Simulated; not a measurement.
# AuSb2, a composed functional: a self-consistent calculation at fixed positions

Program: an electronic-structure code (development build), plane waves with its own PAW datasets. The cell matches entry 9009002 of the Crystallography Open Database, at 1.011 times its volume per atom.

## Input

Lengths are in Å, energies in eV and positions fractional. Keys for the starting density, mixing and convergence are left out.

```yaml
crystal:
  lattice:
    - [0.0, 3.339875, 3.339875]
    - [3.339875, 0.0, 3.339875]
    - [3.339875, 3.339875, 0.0]
  atoms:
    - { symbol: Au, position: [0.0, 0.0, 0.0] }
    - { symbol: Sb, position: [0.25, 0.25, 0.25] }
    - { symbol: Sb, position: [0.75, 0.75, 0.75] }
kpoints:
  mp_grid: { grid: [3, 3, 3], shift: [0, 0, 0] }
magnetization:
  spin_polarized: false
scf:
  occupations: { method: methfessel_paxton, width: 0.0383 }
hamiltonian:
  pseudopotentials: { kind: paw }
  xc: { preset: r2scan0, exx: 0.123 }
basis:
  ecutwfc: 500
```

## Result

The hybrid ran on the mesh above. Its free energy and density were then corrected to a 5×5×5 mesh, by adding the change that an r2SCAN run showed between the two meshes.

- Free energy: -26159.4339 eV per cell, -8719.8113 eV per atom (its zero depends on the PAW datasets)
- Valence electrons: 49
- k-points at the start of the run: 4
- Spin: not polarised

Electrons near each atom are the smooth valence density's integral over a sphere (radii in Å: Au 1.40, Sb 1.40). The spheres may overlap, only waves up to 11 Å⁻¹ are summed, and the values aren't ionic charges.

| Atom | Electrons |
|---|---|
| Au 1 | 17.95 |
| Sb 2 | 13.03 |
| Sb 3 | 13.03 |

Long-wave Fourier components of the smooth valence density, as its integral over the cell times exp(-iG·r), in electrons:

| h k l | d, Å | Re | Im |
|---|---|---|---|
| 0 0 1 | 3.857 | 14.0 | 0.00 |
| 0 1 0 | 3.857 | 14.0 | 0.00 |
| 1 0 0 | 3.857 | 14.0 | 0.00 |
| 1 1 1 | 3.857 | 14.0 | 0.00 |
| 0 1 1 | 3.340 | -6.43 | 0.00 |
| 1 0 1 | 3.340 | -6.43 | 0.00 |
| 1 1 0 | 3.340 | -6.43 | 0.00 |
| 0 1 -1 | 2.362 | 23.1 | 0.00 |
| 1 0 -1 | 2.362 | 23.1 | 0.00 |
| 1 1 2 | 2.362 | 23.1 | 0.00 |
| 1 -1 0 | 2.362 | 23.1 | 0.00 |
| 1 2 1 | 2.362 | 23.1 | 0.00 |
| 2 1 1 | 2.362 | 23.1 | 0.00 |
| 0 1 2 | 2.014 | 7.04 | 0.00 |

This state isn't known to be the ground state.
